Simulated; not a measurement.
# Cu2Sc2O4, r2SCAN: a self-consistent calculation at fixed positions

Program: an electronic-structure code (development build), plane waves with its own PAW datasets. The cell matches entry 4000167 of the Crystallography Open Database, at 0.972 times its volume per atom.

## Input

Lengths are in Å, energies in eV and positions fractional. Keys for the starting density, mixing and convergence are left out.

```yaml
crystal:
  lattice:
    - [3.21187361, 0.0, 0.0]
    - [-1.6059368, 2.78156655, 0.0]
    - [0.0, 0.0, 11.32407847]
  atoms:
    - { symbol: Cu, position: [0.3333, 0.6667, 0.25] }
    - { symbol: Cu, position: [0.6666, 0.3333, 0.75] }
    - { symbol: Sc, position: [0.0, 0.0, 0.0] }
    - { symbol: Sc, position: [0.0, 0.0, 0.5] }
    - { symbol: O, position: [0.3333, 0.6667, 0.08994] }
    - { symbol: O, position: [0.6666, 0.3333, 0.58994] }
    - { symbol: O, position: [0.3333, 0.6667, 0.41006] }
    - { symbol: O, position: [0.6667, 0.3334, 0.91006] }
kpoints:
  mp_grid: { grid: [6, 6, 2], shift: [0.0, 0.0, 0.0] }
magnetization:
  spin_polarized: true
scf:
  occupations: { method: fermi_dirac }
hamiltonian:
  pseudopotentials: { kind: paw }
  xc: r2scan
basis:
  ecutwfc: 500
```

## Result

- Free energy: -19828.3605 eV per cell, -2478.5451 eV per atom (its zero depends on the PAW datasets)
- Energy extrapolated to zero smearing: -19828.3605 eV per cell
- Valence electrons: 84
- k-points at the start of the run: 40
- Spin: collinear, with every site's spin moment under 0.01 μB

Electrons near each atom are the smooth valence density's integral over a sphere (radii in Å: Cu 1.40, Sc 1.40, O 0.95). The spheres may overlap, only waves up to 11 Å⁻¹ are summed, and the values aren't ionic charges.

| Atom | Electrons |
|---|---|
| Cu 1 | 19.09 |
| Cu 2 | 19.09 |
| Sc 3 | 9.95 |
| Sc 4 | 9.95 |
| O 5 | 5.83 |
| O 6 | 5.83 |
| O 7 | 5.83 |
| O 8 | 5.83 |

Long-wave Fourier components of the smooth valence density, as its integral over the cell times exp(-iG·r), in electrons:

| h k l | d, Å | Re | Im |
|---|---|---|---|
| 0 0 2 | 5.662 | -7.27 | 0.00 |
| 0 0 4 | 2.831 | 29.4 | 0.00 |
| 0 1 0 | 2.782 | -10.9 | 0.00 |
| 1 0 0 | 2.782 | -10.9 | -0.01 |
| 1 -1 0 | 2.782 | -10.9 | -0.01 |
| 0 1 1 | 2.701 | 31.7 | 0.00 |
| 0 1 -1 | 2.701 | -31.7 | 0.00 |
| 1 0 1 | 2.701 | -31.7 | -0.01 |
| 1 0 -1 | 2.701 | 31.7 | 0.01 |
| 1 -1 1 | 2.701 | 31.7 | 0.01 |
| 1 -1 -1 | 2.701 | -31.7 | -0.01 |
| 0 1 2 | 2.497 | 20.5 | 0.00 |
| 0 1 -2 | 2.497 | 20.5 | 0.00 |
| 1 0 2 | 2.497 | 20.5 | 0.01 |

This state isn't known to be the ground state.
